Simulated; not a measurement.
# Ge6Lu6Ir4, PBE: a self-consistent calculation at fixed positions

Program: an electronic-structure code (development build), plane waves with its own PAW datasets. The cell is strained, with displaced atoms. It was generated, and needn't be a real material.

## Input

Lengths are in Å, energies in eV and positions fractional. Keys for the starting density, mixing and convergence are left out.

```yaml
crystal:
  lattice:
    - [4.234324, -0.038151, 0.048505]
    - [2.162742, -4.864804, 0.1099]
    - [-0.159095, 0.235134, -13.639484]
  atoms:
    - { symbol: Ge, position: [0.814379, 0.304647, 0.745728] }
    - { symbol: Ge, position: [0.132114, 0.697014, 0.248104] }
    - { symbol: Lu, position: [0.461512, 0.167336, 0.871406] }
    - { symbol: Lu, position: [0.557691, 0.833231, 0.393715] }
    - { symbol: Lu, position: [0.593761, 0.818334, 0.10987] }
    - { symbol: Lu, position: [0.384785, 0.19379, 0.617308] }
    - { symbol: Ir, position: [0.708161, 0.576957, 0.905686] }
    - { symbol: Ir, position: [0.307124, 0.425107, 0.39545] }
    - { symbol: Ir, position: [0.283719, 0.38822, 0.10593] }
    - { symbol: Ir, position: [0.76068, 0.580431, 0.603156] }
    - { symbol: Ge, position: [0.140993, 0.736614, 0.959658] }
    - { symbol: Ge, position: [0.918547, 0.224388, 0.479334] }
    - { symbol: Ge, position: [0.881596, 0.233344, 0.045146] }
    - { symbol: Ge, position: [0.089619, 0.777639, 0.538878] }
    - { symbol: Lu, position: [0.113411, 0.727079, 0.737773] }
    - { symbol: Lu, position: [0.817149, 0.324673, 0.242191] }
kpoints:
  mp_grid: { grid: [5, 4, 2], shift: [0.0, 0.0, 0.5] }
magnetization:
  spin_polarized: false
scf:
  occupations: { method: fermi_dirac, width: 0.1448 }
  lower_state_search: "off"
hamiltonian:
  pseudopotentials: { kind: paw }
  xc: pbe
basis:
  ecutwfc: 420
```

## Result

- Free energy: -161915.4112 eV per cell, -10119.7132 eV per atom (its zero depends on the PAW datasets)
- Energy extrapolated to zero smearing: -161915.1587 eV per cell
- Valence electrons: 302
- k-points at the start of the run: 20
- Spin: not polarised

Electrons near each atom are the smooth valence density's integral over a sphere (radii in Å: Ge 1.40, Lu 1.40, Ir 1.40). The spheres may overlap, only waves up to 11 Å⁻¹ are summed, and the values aren't ionic charges.

| Atom | Electrons |
|---|---|
| Ge 1 | 13.56 |
| Ge 2 | 13.48 |
| Lu 3 | 23.05 |
| Lu 4 | 23.04 |
| Lu 5 | 23.10 |
| Lu 6 | 23.25 |
| Ir 7 | 16.34 |
| Ir 8 | 16.22 |
| Ir 9 | 16.42 |
| Ir 10 | 16.52 |
| Ge 11 | 13.49 |
| Ge 12 | 13.50 |
| Ge 13 | 13.57 |
| Ge 14 | 13.64 |
| Lu 15 | 23.13 |
| Lu 16 | 23.13 |

Long-wave Fourier components of the smooth valence density, as its integral over the cell times exp(-iG·r), in electrons:

| h k l | d, Å | Re | Im |
|---|---|---|---|
| 0 0 1 | 13.631 | -2.45 | 3.39 |
| 0 0 2 | 6.815 | 2.83 | -10.9 |
| 0 1 0 | 4.843 | -26.1 | -0.65 |
| 0 1 -1 | 4.614 | -8.01 | -7.50 |
| 0 0 3 | 4.543 | -3.73 | -2.72 |
| 0 1 1 | 4.514 | 2.98 | 4.96 |
| 0 1 -2 | 4.014 | 19.4 | 1.14 |
| 1 1 0 | 3.904 | -12.5 | 4.94 |
| 0 1 2 | 3.885 | 9.90 | 7.72 |
| 1 0 0 | 3.854 | -8.95 | 6.27 |
| 1 1 -1 | 3.788 | 28.3 | 2.02 |
| 1 1 1 | 3.719 | -21.6 | 0.38 |
| 1 0 -1 | 3.715 | -20.6 | 4.58 |
| 1 0 1 | 3.702 | 6.44 | 14.8 |

This state isn't known to be the ground state.
